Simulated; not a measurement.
# Ti5Se8Tl, PBE: a self-consistent calculation at fixed positions

Program: an electronic-structure code (development build), plane waves with its own PAW datasets. The cell is strained, with displaced atoms. It was generated, and needn't be a real material.

## Input

Lengths are in Å, energies in eV and positions fractional. Keys for the starting density, mixing and convergence are left out.

```yaml
crystal:
  lattice:
    - [0.001269, 3.689032, -0.047552]
    - [9.611776, -1.841193, -0.065561]
    - [2.360654, 0.117974, -8.997639]
  atoms:
    - { symbol: Ti, position: [0.212574, 0.314452, 0.50481] }
    - { symbol: Ti, position: [0.822278, 0.683868, 0.50565] }
    - { symbol: Ti, position: [0.813348, 0.581445, 0.869265] }
    - { symbol: Ti, position: [0.237899, 0.405026, 0.14685] }
    - { symbol: Se, position: [0.634819, 0.32984, 0.984082] }
    - { symbol: Se, position: [0.361675, 0.688337, 0.996263] }
    - { symbol: Se, position: [0.937943, 0.842825, 0.686309] }
    - { symbol: Se, position: [0.057406, 0.139368, 0.341755] }
    - { symbol: Ti, position: [0.521959, 0.01604, 0.483006] }
    - { symbol: Se, position: [0.246267, 0.52195, 0.664205] }
    - { symbol: Se, position: [0.737385, 0.4991, 0.328303] }
    - { symbol: Se, position: [0.579512, 0.168014, 0.68484] }
    - { symbol: Se, position: [0.451114, 0.828422, 0.322327] }
    - { symbol: Tl, position: [0.97004, 0.984279, 0.025035] }
kpoints:
  mp_grid: { grid: [5, 2, 2], shift: [0.5, 0.0, 0.5] }
magnetization:
  spin_polarized: false
scf:
  occupations: { method: fermi_dirac }
  lower_state_search: "off"
hamiltonian:
  pseudopotentials: { kind: paw }
  xc: pbe
basis:
  ecutwfc: 420
```

## Result

- Free energy: -67709.3692 eV per cell, -4836.3835 eV per atom (its zero depends on the PAW datasets)
- Energy extrapolated to zero smearing: -67709.1742 eV per cell
- Valence electrons: 201
- k-points at the start of the run: 10
- Spin: not polarised

Electrons near each atom are the smooth valence density's integral over a sphere (radii in Å: Ti 1.40, Se 1.40, Tl 1.40). The spheres may overlap, only waves up to 11 Å⁻¹ are summed, and the values aren't ionic charges.

| Atom | Electrons |
|---|---|
| Ti 1 | 10.78 |
| Ti 2 | 10.84 |
| Ti 3 | 10.96 |
| Ti 4 | 10.77 |
| Se 5 | 15.15 |
| Se 6 | 15.06 |
| Se 7 | 15.05 |
| Se 8 | 15.32 |
| Ti 9 | 10.97 |
| Se 10 | 15.12 |
| Se 11 | 15.07 |
| Se 12 | 15.03 |
| Se 13 | 15.07 |
| Tl 14 | 11.13 |

Long-wave Fourier components of the smooth valence density, as the integral over the cell of the density times exp(-iG·r), in electrons:

| h k l | d, Å | Re | Im |
|---|---|---|---|
| 0 1 0 | 9.275 | -15.5 | 3.16 |
| 0 0 1 | 8.973 | -18.9 | 0.05 |
| 0 1 1 | 7.510 | -22.2 | -0.63 |
| 0 1 -1 | 5.739 | -8.32 | 5.74 |
| 0 2 1 | 4.648 | 11.6 | 3.11 |
| 0 2 0 | 4.638 | 1.58 | -2.17 |
| 0 1 2 | 4.533 | -7.35 | -1.27 |
| 0 0 2 | 4.487 | 14.1 | 4.13 |
| 0 2 2 | 3.755 | 2.50 | -0.64 |
| 0 2 -1 | 3.739 | -14.4 | 14.2 |
| 0 1 -2 | 3.678 | 3.49 | -2.41 |
| 1 -1 0 | 3.622 | 7.69 | -0.99 |
| 1 0 0 | 3.613 | -7.09 | 3.71 |
| 1 0 1 | 3.444 | -11.3 | 4.44 |

This state isn't known to be the ground state.
